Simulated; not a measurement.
# F6AgGe, a composed functional: a self-consistent calculation at fixed positions

Program: an electronic-structure code (development build), plane waves with its own PAW datasets. The cell is a known structure type with other elements put in, at an estimated volume, with no exact symmetry. It was generated, and needn't be a real material.

## Input

Lengths are in Å, energies in eV and positions fractional. Keys for the starting density, mixing and convergence are left out.

```yaml
crystal:
  lattice:
    - [4.96593238, 0.07058673, -0.1090928]
    - [-2.35090334, 4.34021286, 0.11769858]
    - [-0.07465357, -2.53881418, 4.84456962]
  atoms:
    - { symbol: F, position: [0.273454, 0.87862, 0.770294] }
    - { symbol: F, position: [0.741054, 0.09922, 0.221721] }
    - { symbol: F, position: [0.555828, 0.420571, 0.734414] }
    - { symbol: F, position: [0.400519, 0.533167, 0.225214] }
    - { symbol: F, position: [0.845384, 0.117477, 0.716126] }
    - { symbol: F, position: [0.154889, 0.895283, 0.285399] }
    - { symbol: Ag, position: [0.998093, 0.993129, 0.013479] }
    - { symbol: Ge, position: [0.448793, 0.018723, 0.520073] }
kpoints:
  mp_grid: { grid: [4, 5, 4], shift: [0.0, 0.0, 0.0] }
magnetization:
  spin_polarized: false
scf:
  occupations: { method: tetrahedron }
  lower_state_search: "off"
hamiltonian:
  pseudopotentials: { kind: paw }
  xc: { exchange: r2scan, correlation: pbesol }
basis:
  ecutwfc: 500
```

## Result

- Free energy: -16785.0955 eV per cell, -2098.1369 eV per atom (its zero depends on the PAW datasets)
- Valence electrons: 75
- k-points at the start of the run: 42
- Spin: not polarised

Electrons near each atom are the smooth valence density's integral over a sphere (radii in Å: F 0.96, Ag 1.40, Ge 1.40). The spheres may overlap, only waves up to 11 Å⁻¹ are summed, and the values aren't ionic charges.

| Atom | Electrons |
|---|---|
| F 1 | 6.78 |
| F 2 | 6.76 |
| F 3 | 6.85 |
| F 4 | 6.69 |
| F 5 | 6.72 |
| F 6 | 6.95 |
| Ag 7 | 18.32 |
| Ge 8 | 15.03 |

Long-wave Fourier components of the smooth valence density, as its integral over the cell times exp(-iG·r), in electrons:

| h k l | d, Å | Re | Im |
|---|---|---|---|
| 0 0 1 | 4.880 | 4.01 | 0.17 |
| 1 0 0 | 4.245 | -0.55 | -4.65 |
| 1 -1 0 | 4.133 | 3.42 | -3.96 |
| 0 1 -1 | 4.072 | -1.24 | 2.35 |
| 0 1 0 | 3.905 | 32.1 | -2.04 |
| 1 0 -1 | 3.726 | 25.0 | 6.69 |
| 1 -1 1 | 3.564 | 28.1 | 1.53 |
| 1 -1 -1 | 2.859 | 14.1 | 8.30 |
| 1 0 1 | 2.851 | 16.2 | -0.61 |
| 0 1 -2 | 2.682 | 19.6 | 2.64 |
| 1 1 -1 | 2.558 | 11.4 | 4.21 |
| 0 1 1 | 2.541 | 5.24 | 1.81 |
| 2 -1 0 | 2.481 | 0.10 | 6.00 |
| 1 -2 1 | 2.457 | 3.41 | 1.81 |

This state isn't known to be the ground state.
